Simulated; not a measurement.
# KP, r2SCAN: a self-consistent calculation at fixed positions

Program: an electronic-structure code (development build), plane waves with its own PAW datasets. The cell is a known structure type with other elements put in, then strained and with its atoms displaced. It was generated, and needn't be a real material.

## Input

Lengths are in Å, energies in eV and positions fractional. Keys for the starting density, mixing and convergence are left out.

```yaml
crystal:
  lattice:
    - [-0.005596, 3.01449, 3.043343]
    - [3.001564, 0.003915, 3.033833]
    - [3.00214, 3.005555, 0.003339]
  atoms:
    - { symbol: K, position: [0.950021, 0.967211, 0.039353] }
    - { symbol: P, position: [0.52259, 0.487205, 0.507035] }
kpoints:
  mp_grid: { grid: [5, 5, 5], shift: [0.5, 0.0, 0.5] }
magnetization:
  spin_polarized: false
scf:
  occupations: { method: fermi_dirac }
  lower_state_search: "off"
hamiltonian:
  pseudopotentials: { kind: paw }
  xc: r2scan
basis:
  ecutwfc: 500
```

## Result

- Free energy: -2299.7279 eV per cell, -1149.8639 eV per atom (its zero depends on the PAW datasets)
- Energy extrapolated to zero smearing: -2299.6451 eV per cell
- Valence electrons: 14
- k-points at the start of the run: 63
- Spin: not polarised

Electrons near each atom are the smooth valence density's integral over a sphere (radii in Å: K 1.40, P 1.39). The spheres may overlap, only waves up to 11 Å⁻¹ are summed, and the values aren't ionic charges.

| Atom | Electrons |
|---|---|
| K 1 | 7.97 |
| P 2 | 4.07 |

Long-wave Fourier components of the smooth valence density, as its integral over the cell times exp(-iG·r), in electrons:

| h k l | d, Å | Re | Im |
|---|---|---|---|
| 1 0 0 | 3.492 | 3.14 | 2.09 |
| 1 1 1 | 3.484 | 3.20 | 1.78 |
| 0 0 1 | 3.479 | 3.22 | -1.29 |
| 0 1 0 | 3.478 | 3.28 | 0.98 |
| 1 1 0 | 3.037 | 6.20 | 2.39 |
| 1 0 1 | 3.008 | 6.74 | 0.00 |
| 0 1 1 | 3.005 | 6.75 | -0.14 |
| 2 1 1 | 2.142 | 3.25 | 1.71 |
| 1 0 -1 | 2.138 | 3.29 | 1.71 |
| 1 2 1 | 2.134 | 3.42 | 1.51 |
| 0 1 -1 | 2.133 | 3.45 | 1.51 |
| 1 -1 0 | 2.128 | 3.72 | 0.25 |
| 1 1 2 | 2.124 | 3.74 | 0.01 |
| 2 1 0 | 1.831 | 1.56 | 1.86 |

This state isn't known to be the ground state.
